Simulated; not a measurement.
# Li8Mg4Si4, a composed functional: a self-consistent calculation at fixed positions

Program: an electronic-structure code (development build), plane waves with its own PAW datasets. The cell is a known structure type with other elements put in, then strained and with its atoms displaced. It was generated, and needn't be a real material.

## Input

Lengths are in Å, energies in eV and positions fractional. Keys for the starting density, mixing and convergence are left out.

```yaml
crystal:
  lattice:
    - [4.328218, -0.056243, -0.046429]
    - [-2.212817, 3.800559, 0.027367]
    - [-0.179814, 0.018569, 17.138179]
  atoms:
    - { symbol: Li, position: [0.326963, 0.731798, 0.043322] }
    - { symbol: Li, position: [0.742479, 0.367492, 0.958689] }
    - { symbol: Mg, position: [0.985666, 0.957483, 0.383497] }
    - { symbol: Mg, position: [0.937821, 0.930923, 0.600076] }
    - { symbol: Li, position: [0.321569, 0.655111, 0.544581] }
    - { symbol: Li, position: [0.716099, 0.416362, 0.432187] }
    - { symbol: Mg, position: [0.885284, 0.908678, 0.135936] }
    - { symbol: Mg, position: [0.962852, 0.984464, 0.858553] }
    - { symbol: Si, position: [0.290505, 0.683846, 0.882309] }
    - { symbol: Si, position: [0.61835, 0.278992, 0.129123] }
    - { symbol: Li, position: [0.372538, 0.768717, 0.705608] }
    - { symbol: Li, position: [0.729533, 0.494157, 0.282737] }
    - { symbol: Li, position: [0.267901, 0.650674, 0.198411] }
    - { symbol: Li, position: [0.611674, 0.224095, 0.774166] }
    - { symbol: Si, position: [0.358063, 0.741327, 0.398617] }
    - { symbol: Si, position: [0.620231, 0.289787, 0.632837] }
kpoints:
  mp_grid: { grid: [5, 5, 1], shift: [0.5, 0.5, 0.5] }
magnetization:
  spin_polarized: false
scf:
  occupations: { method: fermi_dirac }
  lower_state_search: "off"
hamiltonian:
  pseudopotentials: { kind: paw }
  xc: { exchange: { slater: 0.76, pbe: 0.24 }, correlation: vwn5 }
basis:
  ecutwfc: 420
```

## Result

- Free energy: -11739.0154 eV per cell, -733.6885 eV per atom (its zero depends on the PAW datasets)
- Energy extrapolated to zero smearing: -11738.9742 eV per cell
- Valence electrons: 80
- k-points at the start of the run: 13
- Spin: not polarised

Electrons near each atom are the smooth valence density's integral over a sphere (radii in Å: Li 1.40, Mg 1.40, Si 1.40). The spheres may overlap, only waves up to 11 Å⁻¹ are summed, and the values aren't ionic charges.

| Atom | Electrons |
|---|---|
| Li 1 | 2.73 |
| Li 2 | 2.70 |
| Mg 3 | 9.34 |
| Mg 4 | 9.14 |
| Li 5 | 2.81 |
| Li 6 | 3.01 |
| Mg 7 | 9.25 |
| Mg 8 | 9.16 |
| Si 9 | 3.33 |
| Si 10 | 3.39 |
| Li 11 | 2.82 |
| Li 12 | 2.65 |
| Li 13 | 2.79 |
| Li 14 | 2.82 |
| Si 15 | 3.42 |
| Si 16 | 3.36 |

Long-wave Fourier components of the smooth valence density, as the integral over the cell of the density times exp(-iG·r), in electrons:

| h k l | d, Å | Re | Im |
|---|---|---|---|
| 0 0 1 | 17.135 | -2.66 | -0.55 |
| 0 0 2 | 8.568 | 0.74 | -0.49 |
| 0 0 3 | 5.712 | -6.78 | -1.21 |
| 0 0 4 | 4.284 | -31.1 | -0.19 |
| 1 -1 0 | 3.796 | 16.3 | -1.68 |
| 0 1 0 | 3.772 | 19.8 | 13.1 |
| 1 -1 -1 | 3.721 | -2.02 | 4.94 |
| 1 0 0 | 3.712 | 17.8 | 10.1 |
| 1 -1 1 | 3.691 | -5.70 | 0.39 |
| 0 1 1 | 3.685 | 2.32 | 1.84 |
| 0 1 -1 | 3.682 | -4.87 | -5.28 |
| 1 0 -1 | 3.641 | -3.97 | 2.56 |
| 1 0 1 | 3.615 | 0.05 | -0.30 |
| 1 -1 -2 | 3.495 | -2.38 | 0.02 |

This state isn't known to be the ground state.
